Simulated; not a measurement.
# Os3Tb3Ga9, a composed functional: a self-consistent calculation at fixed positions

Program: an electronic-structure code (development build), plane waves with its own PAW datasets. The cell is disordered. It was generated, and needn't be a real material.

## Input

Lengths are in Å, energies in eV and positions fractional. Keys for the starting density, mixing and convergence are left out.

```yaml
crystal:
  lattice:
    - [6.503733, -0.168595, -0.600539]
    - [-0.151385, 5.697395, -0.214982]
    - [0.039279, 0.53494, 7.313688]
  atoms:
    - { symbol: Os, position: [0.355445, 0.192287, 0.151408] }
    - { symbol: Os, position: [0.918477, 0.59155, 0.189033] }
    - { symbol: Os, position: [0.956893, 0.107892, 0.185585] }
    - { symbol: Tb, position: [0.863342, 0.069602, 0.786488] }
    - { symbol: Tb, position: [0.358359, 0.12074, 0.753788] }
    - { symbol: Tb, position: [0.55857, 0.634303, 0.642658] }
    - { symbol: Ga, position: [0.116047, 0.43401, 0.946106] }
    - { symbol: Ga, position: [0.899087, 0.425595, 0.511876] }
    - { symbol: Ga, position: [0.284565, 0.905922, 0.411546] }
    - { symbol: Ga, position: [0.139448, 0.690244, 0.687037] }
    - { symbol: Ga, position: [0.657863, 0.136897, 0.380897] }
    - { symbol: Ga, position: [0.377989, 0.630848, 0.197148] }
    - { symbol: Ga, position: [0.897045, 0.841468, 0.458704] }
    - { symbol: Ga, position: [0.612504, 0.90886, 0.063615] }
    - { symbol: Ga, position: [0.647559, 0.381099, 0.982474] }
kpoints:
  mp_grid: { grid: [3, 3, 3], shift: [0.5, 0.5, 0.0] }
magnetization:
  spin_polarized: false
scf:
  occupations: { method: fermi_dirac }
  lower_state_search: "off"
hamiltonian:
  pseudopotentials: { kind: paw }
  xc: { exchange: rpw86, correlation: none }
basis:
  ecutwfc: 420
```

## Result

- Free energy: -97648.5385 eV per cell, -6509.9026 eV per atom (its zero depends on the PAW datasets)
- Energy extrapolated to zero smearing: -97648.0891 eV per cell
- Valence electrons: 222
- k-points at the start of the run: 14
- Spin: not polarised

Electrons near each atom are the smooth valence density's integral over a sphere (radii in Å: Os 1.40, Tb 1.40, Ga 1.40). The spheres may overlap, only waves up to 11 Å⁻¹ are summed, and the values aren't ionic charges.

| Atom | Electrons |
|---|---|
| Os 1 | 15.10 |
| Os 2 | 14.85 |
| Os 3 | 14.92 |
| Tb 4 | 17.10 |
| Tb 5 | 17.06 |
| Tb 6 | 17.02 |
| Ga 7 | 12.49 |
| Ga 8 | 12.46 |
| Ga 9 | 12.45 |
| Ga 10 | 12.52 |
| Ga 11 | 12.48 |
| Ga 12 | 12.24 |
| Ga 13 | 12.76 |
| Ga 14 | 12.45 |
| Ga 15 | 12.42 |

Long-wave Fourier components of the smooth valence density, as its integral over the cell times exp(-iG·r), in electrons:

| h k l | d, Å | Re | Im |
|---|---|---|---|
| 0 0 1 | 7.301 | 4.11 | -7.59 |
| 1 0 0 | 6.501 | 3.71 | 9.74 |
| 0 1 0 | 5.694 | 11.3 | -4.56 |
| 1 0 -1 | 5.079 | -11.3 | -1.44 |
| 1 0 1 | 4.659 | -3.88 | -7.42 |
| 0 1 1 | 4.559 | -6.30 | -29.1 |
| 0 1 -1 | 4.424 | -7.13 | -23.2 |
| 1 -1 0 | 4.384 | -12.3 | 0.16 |
| 1 1 0 | 4.189 | -1.57 | 3.16 |
| 1 -1 -1 | 3.903 | 9.80 | 8.86 |
| 1 1 -1 | 3.687 | -14.9 | 3.93 |
| 0 0 2 | 3.651 | -13.4 | -21.5 |
| 1 -1 1 | 3.629 | 5.98 | 21.4 |
| 1 1 1 | 3.583 | -12.0 | 12.7 |

This state isn't known to be the ground state.
